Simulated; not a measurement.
# Ga6Nb10, r2SCAN +U: a self-consistent calculation at fixed positions

Program: an electronic-structure code (development build), plane waves with its own PAW datasets. The cell matches entry 1522304 of the Crystallography Open Database, at 1.000 times its volume per atom.

## Input

Lengths are in Å, energies in eV and positions fractional. Keys for the starting density, mixing and convergence are left out.

```yaml
crystal:
  lattice:
    - [-5.15113398, 5.15113398, 2.53031142]
    - [5.15113398, -5.15113398, 2.53031142]
    - [5.15113398, 5.15113398, -2.53031142]
  atoms:
    - { symbol: Ga, position: [0.6654, 0.1654, 0.8308] }
    - { symbol: Ga, position: [0.1654, 0.3346, 0.5] }
    - { symbol: Ga, position: [0.3346, 0.8346, 0.1692] }
    - { symbol: Ga, position: [0.8346, 0.6654, 0.5] }
    - { symbol: Nb, position: [0.2215, 0.0761, 0.2976] }
    - { symbol: Nb, position: [0.0761, 0.7785, 0.8546] }
    - { symbol: Nb, position: [0.7785, 0.9239, 0.7024] }
    - { symbol: Nb, position: [0.9239, 0.2215, 0.1454] }
    - { symbol: Nb, position: [0.2785, 0.5761, 0.8546] }
    - { symbol: Nb, position: [0.4239, 0.2785, 0.7024] }
    - { symbol: Nb, position: [0.7215, 0.4239, 0.1454] }
    - { symbol: Nb, position: [0.5761, 0.7215, 0.2976] }
    - { symbol: Ga, position: [0.0, 0.0, 0.0] }
    - { symbol: Ga, position: [0.5, 0.5, 0.0] }
    - { symbol: Nb, position: [0.75, 0.25, 0.5] }
    - { symbol: Nb, position: [0.25, 0.75, 0.5] }
kpoints:
  mp_grid: { grid: [4, 4, 3], shift: [0.0, 0.0, 0.5] }
magnetization:
  spin_polarized: false
scf:
  occupations: { method: fermi_dirac, width: 0.07 }
  lower_state_search: "off"
hamiltonian:
  pseudopotentials: { kind: paw }
  xc: r2scan
  hubbard:
    projectors: all-electron-ortho-atomic
    sites: [{ species: Nb, l: d, u_eff: 1.48 }]
basis:
  ecutwfc: 500
```

## Result

- Free energy: -68361.3364 eV per cell, -4272.5835 eV per atom (its zero depends on the PAW datasets)
- Energy extrapolated to zero smearing: -68361.2563 eV per cell
- Valence electrons: 208
- k-points at the start of the run: 17
- Spin: not polarised

Electrons near each atom are the smooth valence density's integral over a sphere (radii in Å: Ga 1.40, Nb 1.40). The spheres may overlap, only waves up to 11 Å⁻¹ are summed, and the values aren't ionic charges.

| Atom | Electrons |
|---|---|
| Ga 1 | 12.49 |
| Ga 2 | 12.49 |
| Ga 3 | 12.49 |
| Ga 4 | 12.49 |
| Nb 5 | 11.33 |
| Nb 6 | 11.33 |
| Nb 7 | 11.33 |
| Nb 8 | 11.33 |
| Nb 9 | 11.33 |
| Nb 10 | 11.33 |
| Nb 11 | 11.33 |
| Nb 12 | 11.33 |
| Ga 13 | 12.87 |
| Ga 14 | 12.87 |
| Nb 15 | 11.53 |
| Nb 16 | 11.53 |

Eigenvalues of the Hubbard occupation matrices (for one spin):

- Nb 5 4d: 0.33 0.35 0.43 0.48 0.55
- Nb 6 4d: 0.33 0.35 0.43 0.48 0.55
- Nb 7 4d: 0.33 0.35 0.43 0.48 0.55
- Nb 8 4d: 0.33 0.35 0.43 0.48 0.55
- Nb 9 4d: 0.33 0.35 0.43 0.48 0.55
- Nb 10 4d: 0.33 0.35 0.43 0.48 0.55
- Nb 11 4d: 0.33 0.35 0.43 0.48 0.55
- Nb 12 4d: 0.33 0.35 0.43 0.48 0.55
- Nb 15 4d: 0.36 0.43 0.43 0.46 0.47
- Nb 16 4d: 0.36 0.43 0.43 0.46 0.47

Long-wave Fourier components of the smooth valence density, as its integral over the cell times exp(-iG·r), in electrons:

| h k l | d, Å | Re | Im |
|---|---|---|---|
| 0 0 1 | 7.285 | 3.32 | 0.00 |
| 1 -1 0 | 7.285 | 3.32 | 0.00 |
| 1 -1 1 | 5.151 | 6.41 | 0.00 |
| 1 -1 -1 | 5.151 | 6.41 | 0.00 |
| 0 0 2 | 3.642 | 10.4 | 0.00 |
| 2 -2 0 | 3.642 | 10.4 | 0.00 |
| 0 1 1 | 3.407 | 9.59 | 0.00 |
| 0 1 -2 | 3.407 | -9.59 | 0.00 |
| 1 0 1 | 3.407 | -9.59 | 0.00 |
| 1 0 -2 | 3.407 | 9.59 | 0.00 |
| 1 -2 0 | 3.407 | -9.59 | 0.00 |
| 1 -2 1 | 3.407 | 9.59 | 0.00 |
| 2 -1 0 | 3.407 | 9.59 | 0.00 |
| 2 -1 -1 | 3.407 | -9.59 | 0.00 |

This state isn't known to be the ground state.
